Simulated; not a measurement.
# CsK, PBE: a self-consistent calculation at fixed positions

Program: an electronic-structure code (development build), plane waves with its own PAW datasets. The cell is a known structure type with other elements put in, at an estimated volume. It was generated, and needn't be a real material.

## Input

Lengths are in Å, energies in eV and positions fractional. Keys for the starting density, mixing and convergence are left out.

```yaml
crystal:
  lattice:
    - [0.0, 3.530797, 3.530797]
    - [3.530797, 0.0, 3.530797]
    - [3.530797, 3.530797, 0.0]
  atoms:
    - { symbol: Cs, position: [0.0, 0.0, 0.0] }
    - { symbol: K, position: [0.5, 0.5, 0.5] }
kpoints:
  mp_grid: { grid: [5, 5, 5], shift: [0.0, 0.0, 0.0] }
magnetization:
  spin_polarized: false
scf:
  occupations: { method: fermi_dirac }
  lower_state_search: "off"
hamiltonian:
  pseudopotentials: { kind: paw }
  xc: pbe
basis:
  ecutwfc: 420
```

## Result

- Free energy: -7207.0587 eV per cell, -3603.5294 eV per atom (its zero depends on the PAW datasets)
- Energy extrapolated to zero smearing: -7207.0138 eV per cell
- Valence electrons: 18
- k-points at the start of the run: 10
- Spin: not polarised

Electrons near each atom are the smooth valence density's integral over a sphere (radii in Å: Cs 1.40, K 1.40). The spheres may overlap, only waves up to 11 Å⁻¹ are summed, and the values aren't ionic charges.

| Atom | Electrons |
|---|---|
| Cs 1 | 6.71 |
| K 2 | 7.88 |

Long-wave Fourier components of the smooth valence density, as its integral over the cell times exp(-iG·r), in electrons:

| h k l | d, Å | Re | Im |
|---|---|---|---|
| 0 0 1 | 4.077 | -1.50 | 0.00 |
| 0 1 0 | 4.077 | -1.50 | 0.00 |
| 1 0 0 | 4.077 | -1.50 | 0.00 |
| 1 1 1 | 4.077 | -1.50 | 0.00 |
| 0 1 1 | 3.531 | 9.47 | 0.00 |
| 1 0 1 | 3.531 | 9.47 | 0.00 |
| 1 1 0 | 3.531 | 9.47 | 0.00 |
| 0 1 -1 | 2.497 | 6.05 | 0.00 |
| 1 0 -1 | 2.497 | 6.05 | 0.00 |
| 1 1 2 | 2.497 | 6.05 | 0.00 |
| 1 2 1 | 2.497 | 6.05 | 0.00 |
| 1 -1 0 | 2.497 | 6.05 | 0.00 |
| 2 1 1 | 2.497 | 6.05 | 0.00 |
| 0 1 2 | 2.129 | -2.37 | 0.00 |

This state isn't known to be the ground state.
